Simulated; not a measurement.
# Y6Be2C6, a composed functional: a self-consistent calculation at fixed positions

Program: an electronic-structure code (development build), plane waves with its own PAW datasets. The cell is a known structure type with other elements put in, at an estimated volume. It was generated, and needn't be a real material.

## Input

Lengths are in Å, energies in eV and positions fractional. Keys for the starting density, mixing and convergence are left out.

```yaml
crystal:
  lattice:
    - [6.949199, 0.0, 0.0]
    - [0.0, 3.525935, 0.0]
    - [0.0, 0.0, 9.850205]
  atoms:
    - { symbol: "Y", position: [0.49213, 0.5, 0.19895] }
    - { symbol: "Y", position: [0.00787, 0.5, 0.19895] }
    - { symbol: "Y", position: [0.99213, 0.5, 0.80105] }
    - { symbol: "Y", position: [0.50787, 0.5, 0.80105] }
    - { symbol: "Y", position: [0.25, 0.0, 0.45824] }
    - { symbol: "Y", position: [0.75, 0.0, 0.54176] }
    - { symbol: Be, position: [0.25, 0.0, 0.0068] }
    - { symbol: Be, position: [0.75, 0.0, 0.9932] }
    - { symbol: C, position: [0.4911, 0.5, 0.5655] }
    - { symbol: C, position: [0.0089, 0.5, 0.5655] }
    - { symbol: C, position: [0.9911, 0.5, 0.4345] }
    - { symbol: C, position: [0.5089, 0.5, 0.4345] }
    - { symbol: C, position: [0.25, 0.0, 0.2093] }
    - { symbol: C, position: [0.75, 0.0, 0.7907] }
kpoints:
  mp_grid: { grid: [3, 5, 2], shift: [0.5, 0.0, 0.5] }
magnetization:
  spin_polarized: false
scf:
  occupations: { method: gaussian, width: 0.0586 }
  lower_state_search: "off"
hamiltonian:
  pseudopotentials: { kind: paw }
  xc:
    exchange: { pbe: { weight: 1.0, kappa: 0.595, mu: 0.2172 } }
    correlation: pbesol
basis:
  ecutwfc: 420
```

## Result

- Free energy: -24795.1105 eV per cell, -1771.0793 eV per atom (its zero depends on the PAW datasets)
- Energy extrapolated to zero smearing: -24795.1061 eV per cell
- Valence electrons: 94
- k-points at the start of the run: 6
- Spin: not polarised

Electrons near each atom are the smooth valence density's integral over a sphere (radii in Å: Y 1.40, Be 1.31, C 1.06). The spheres may overlap, only waves up to 11 Å⁻¹ are summed, and the values aren't ionic charges.

| Atom | Electrons |
|---|---|
| Y 1 | 9.01 |
| Y 2 | 9.01 |
| Y 3 | 9.01 |
| Y 4 | 9.01 |
| Y 5 | 9.03 |
| Y 6 | 9.03 |
| Be 7 | 1.64 |
| Be 8 | 1.64 |
| C 9 | 4.32 |
| C 10 | 4.32 |
| C 11 | 4.32 |
| C 12 | 4.32 |
| C 13 | 3.74 |
| C 14 | 3.74 |

Long-wave Fourier components of the smooth valence density, as its integral over the cell times exp(-iG·r), in electrons:

| h k l | d, Å | Re | Im |
|---|---|---|---|
| 0 0 1 | 9.850 | -15.2 | 0.00 |
| 1 0 1 | 5.678 | -13.0 | 0.00 |
| 1 0 -1 | 5.678 | 13.0 | 0.00 |
| 0 0 2 | 4.925 | -6.37 | 0.00 |
| 1 0 2 | 4.018 | 2.50 | 0.00 |
| 1 0 -2 | 4.018 | -2.50 | 0.00 |
| 0 1 0 | 3.526 | -16.1 | 0.00 |
| 2 0 0 | 3.475 | 15.8 | 0.00 |
| 0 1 1 | 3.320 | -6.20 | 0.00 |
| 0 1 -1 | 3.320 | -6.20 | 0.00 |
| 0 0 3 | 3.283 | -32.5 | 0.00 |
| 2 0 1 | 3.277 | 6.13 | 0.00 |
| 2 0 -1 | 3.277 | 6.13 | 0.00 |
| 1 1 1 | 2.995 | -6.66 | 0.00 |

This state isn't known to be the ground state.
